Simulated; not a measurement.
# H2VO8Cs, r2SCAN: a self-consistent calculation at fixed positions

Program: an electronic-structure code (development build), plane waves with its own PAW datasets. The cell is a known structure type with other elements put in, at an estimated volume. It was generated, and needn't be a real material.

## Input

Lengths are in Å, energies in eV and positions fractional. Keys for the starting density, mixing and convergence are left out.

```yaml
crystal:
  lattice:
    - [5.506314, 0.0, 0.0]
    - [-2.753157, 4.768612, 0.0]
    - [0.0, 0.0, 7.756687]
  atoms:
    - { symbol: H, position: [0.6667, 0.3333, 0.28729] }
    - { symbol: H, position: [0.3333, 0.6667, 0.71271] }
    - { symbol: V, position: [0.0, 0.0, 0.5] }
    - { symbol: O, position: [0.6667, 0.3333, 0.0735] }
    - { symbol: O, position: [0.3333, 0.6667, 0.9265] }
    - { symbol: Cs, position: [0.0, 0.0, 0.0] }
    - { symbol: O, position: [0.1627, 0.8373, 0.6445] }
    - { symbol: O, position: [0.1627, 0.3254, 0.6445] }
    - { symbol: O, position: [0.6746, 0.8373, 0.6445] }
    - { symbol: O, position: [0.8373, 0.1627, 0.3555] }
    - { symbol: O, position: [0.3254, 0.1627, 0.3555] }
    - { symbol: O, position: [0.8373, 0.6746, 0.3555] }
kpoints:
  mp_grid: { grid: [4, 4, 3], shift: [0.0, 0.0, 0.5] }
magnetization:
  spin_polarized: false
scf:
  occupations: { method: fermi_dirac, width: 0.1259 }
  lower_state_search: "off"
hamiltonian:
  pseudopotentials: { kind: paw }
  xc: r2scan
basis:
  ecutwfc: 500
```

## Result

- Free energy: -13158.3895 eV per cell, -1096.5325 eV per atom (its zero depends on the PAW datasets)
- Energy extrapolated to zero smearing: -13157.8363 eV per cell
- Valence electrons: 72
- k-points at the start of the run: 17
- Spin: not polarised

Electrons near each atom are the smooth valence density's integral over a sphere (radii in Å: H 0.66, V 1.40, O 0.95, Cs 1.40). The spheres may overlap, only waves up to 11 Å⁻¹ are summed, and the values aren't ionic charges.

| Atom | Electrons |
|---|---|
| H 1 | 0.36 |
| H 2 | 0.36 |
| V 3 | 13.31 |
| O 4 | 5.19 |
| O 5 | 5.19 |
| Cs 6 | 6.68 |
| O 7 | 5.37 |
| O 8 | 5.37 |
| O 9 | 5.37 |
| O 10 | 5.37 |
| O 11 | 5.37 |
| O 12 | 5.37 |

Long-wave Fourier components of the smooth valence density, as its integral over the cell times exp(-iG·r), in electrons:

| h k l | d, Å | Re | Im |
|---|---|---|---|
| 0 0 1 | 7.757 | -15.7 | 0.00 |
| 1 0 0 | 4.769 | 16.1 | 0.00 |
| 0 1 0 | 4.769 | 16.1 | 0.00 |
| 1 -1 0 | 4.769 | 16.1 | 0.00 |
| 1 0 1 | 4.062 | -1.51 | 0.00 |
| 1 0 -1 | 4.062 | -24.2 | 0.00 |
| 0 1 1 | 4.062 | -24.2 | 0.00 |
| 0 1 -1 | 4.062 | -1.51 | 0.00 |
| 1 -1 1 | 4.062 | -24.2 | 0.00 |
| 1 -1 -1 | 4.062 | -1.51 | 0.00 |
| 0 0 2 | 3.878 | 11.6 | 0.00 |
| 0 1 2 | 3.009 | 8.86 | 0.00 |
| 0 1 -2 | 3.009 | 6.40 | 0.00 |
| 1 0 2 | 3.009 | 6.40 | 0.00 |

This state isn't known to be the ground state.
